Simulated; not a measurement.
# Si4Rh6La2, r2SCAN: a self-consistent calculation at fixed positions

Program: an electronic-structure code (development build), plane waves with its own PAW datasets. The cell is a known structure type with other elements put in, at an estimated volume. It was generated, and needn't be a real material.

## Input

Lengths are in Å, energies in eV and positions fractional. Keys for the starting density, mixing and convergence are left out.

```yaml
crystal:
  lattice:
    - [2.804871, 4.858179, 0.0]
    - [-2.804871, 4.858179, 0.0]
    - [0.0, 0.0, 7.036886]
  atoms:
    - { symbol: Si, position: [0.3333, 0.3334, 0.0] }
    - { symbol: Si, position: [0.6666, 0.6667, 0.5] }
    - { symbol: Si, position: [0.6667, 0.6666, 0.0] }
    - { symbol: Si, position: [0.3334, 0.3333, 0.5] }
    - { symbol: Rh, position: [0.48, 0.51, 0.25] }
    - { symbol: Rh, position: [0.49, 0.99, 0.75] }
    - { symbol: Rh, position: [0.01, 0.48, 0.25] }
    - { symbol: Rh, position: [0.52, 0.49, 0.75] }
    - { symbol: Rh, position: [0.51, 0.01, 0.25] }
    - { symbol: Rh, position: [0.99, 0.52, 0.75] }
    - { symbol: La, position: [0.0, 0.0, 0.0] }
    - { symbol: La, position: [0.0, 0.0, 0.5] }
kpoints:
  mp_grid: { grid: [4, 4, 3], shift: [0.0, 0.0, 0.5] }
magnetization:
  spin_polarized: false
scf:
  occupations: { method: methfessel_paxton, width: 0.0411 }
  lower_state_search: "off"
hamiltonian:
  pseudopotentials: { kind: paw }
  xc: r2scan
basis:
  ecutwfc: 500
```

## Result

- Free energy: -53589.6359 eV per cell, -4465.8030 eV per atom (its zero depends on the PAW datasets)
- Energy extrapolated to zero smearing: -53589.6351 eV per cell
- Valence electrons: 140
- k-points at the start of the run: 26
- Spin: not polarised

Electrons near each atom are the smooth valence density's integral over a sphere (radii in Å: Si 1.40, Rh 1.40, La 1.40). The spheres may overlap, only waves up to 11 Å⁻¹ are summed, and the values aren't ionic charges.

| Atom | Electrons |
|---|---|
| Si 1 | 4.08 |
| Si 2 | 4.08 |
| Si 3 | 4.08 |
| Si 4 | 4.08 |
| Rh 5 | 16.68 |
| Rh 6 | 16.68 |
| Rh 7 | 16.68 |
| Rh 8 | 16.68 |
| Rh 9 | 16.68 |
| Rh 10 | 16.68 |
| La 11 | 8.22 |
| La 12 | 8.22 |

Long-wave Fourier components of the smooth valence density, as its integral over the cell times exp(-iG·r), in electrons:

| h k l | d, Å | Re | Im |
|---|---|---|---|
| 0 1 0 | 4.858 | -18.7 | 0.00 |
| 1 0 0 | 4.858 | -18.7 | 0.00 |
| 1 1 0 | 4.858 | -18.7 | 0.00 |
| 0 1 1 | 3.998 | -3.28 | 0.00 |
| 0 1 -1 | 3.998 | 3.28 | 0.00 |
| 1 0 1 | 3.998 | -3.28 | 0.00 |
| 1 0 -1 | 3.998 | 3.28 | 0.00 |
| 1 1 1 | 3.998 | 3.28 | 0.00 |
| 1 1 -1 | 3.998 | -3.28 | 0.00 |
| 0 0 2 | 3.518 | -55.9 | 0.00 |
| 0 1 2 | 2.850 | 25.8 | 0.00 |
| 0 1 -2 | 2.850 | 25.8 | 0.00 |
| 1 0 2 | 2.850 | 25.8 | 0.00 |
| 1 0 -2 | 2.850 | 25.8 | 0.00 |

This state isn't known to be the ground state.
